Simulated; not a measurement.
# Pd4As4Se4, a composed functional: a self-consistent calculation at fixed positions

Program: an electronic-structure code (development build), plane waves with its own PAW datasets. The cell is disordered. It was generated, and needn't be a real material.

## Input

Lengths are in Å, energies in eV and positions fractional. Keys for the starting density, mixing and convergence are left out.

```yaml
crystal:
  lattice:
    - [7.30069, 1.233621, -0.336063]
    - [0.458007, 6.060913, 0.488749]
    - [-0.972567, 0.057328, 6.020368]
  atoms:
    - { symbol: Pd, position: [0.440903, 0.618479, 0.330853] }
    - { symbol: Pd, position: [0.526787, 0.187858, 0.704745] }
    - { symbol: Pd, position: [0.356927, 0.645143, 0.78829] }
    - { symbol: Pd, position: [0.056656, 0.848418, 0.371998] }
    - { symbol: As, position: [0.906016, 0.14286, 0.650719] }
    - { symbol: As, position: [0.135185, 0.368159, 0.487648] }
    - { symbol: As, position: [0.757697, 0.490939, 0.838686] }
    - { symbol: As, position: [0.635541, 0.829024, 0.058129] }
    - { symbol: Se, position: [0.102795, 0.53783, 0.049994] }
    - { symbol: Se, position: [0.452281, 0.18096, 0.231846] }
    - { symbol: Se, position: [0.722986, 0.829623, 0.50948] }
    - { symbol: Se, position: [0.194276, 0.994659, 0.009619] }
kpoints:
  mp_grid: { grid: [3, 3, 3], shift: [0.5, 0.0, 0.0] }
magnetization:
  spin_polarized: false
scf:
  occupations: { method: gaussian, width: 0.0353 }
  lower_state_search: "off"
hamiltonian:
  pseudopotentials: { kind: paw }
  xc: { exchange: { rpbe: 0.12, b88: 0.88 }, correlation: vwn5 }
basis:
  ecutwfc: 420
```

## Result

- Free energy: -69850.4152 eV per cell, -5820.8679 eV per atom (its zero depends on the PAW datasets)
- Energy extrapolated to zero smearing: -69850.4138 eV per cell
- Valence electrons: 196
- k-points at the start of the run: 14
- Spin: not polarised

Electrons near each atom are the smooth valence density's integral over a sphere (radii in Å: Pd 1.40, As 1.40, Se 1.40). The spheres may overlap, only waves up to 11 Å⁻¹ are summed, and the values aren't ionic charges.

| Atom | Electrons |
|---|---|
| Pd 1 | 17.12 |
| Pd 2 | 17.10 |
| Pd 3 | 17.09 |
| Pd 4 | 17.10 |
| As 5 | 13.93 |
| As 6 | 13.74 |
| As 7 | 13.93 |
| As 8 | 13.87 |
| Se 9 | 14.87 |
| Se 10 | 14.92 |
| Se 11 | 14.94 |
| Se 12 | 14.90 |

Long-wave Fourier components of the smooth valence density, as its integral over the cell times exp(-iG·r), in electrons:

| h k l | d, Å | Re | Im |
|---|---|---|---|
| 1 0 0 | 7.018 | -14.1 | -13.1 |
| 0 0 1 | 5.925 | -5.90 | 3.08 |
| 0 1 0 | 5.876 | -0.63 | 15.8 |
| 1 1 0 | 5.213 | 0.33 | 11.2 |
| 1 0 -1 | 5.133 | 14.4 | -9.74 |
| 0 1 1 | 4.473 | 12.6 | 0.47 |
| 1 0 1 | 4.095 | -26.6 | -10.8 |
| 1 -1 0 | 4.025 | 4.66 | 11.7 |
| 1 1 -1 | 4.019 | -19.2 | -33.9 |
| 0 1 -1 | 3.925 | -23.8 | 15.0 |
| 1 1 1 | 3.816 | 3.97 | -3.93 |
| 1 -1 -1 | 3.729 | -12.1 | -6.27 |
| 2 0 0 | 3.509 | 12.0 | -18.2 |
| 2 1 0 | 3.425 | 14.1 | -28.8 |

This state isn't known to be the ground state.
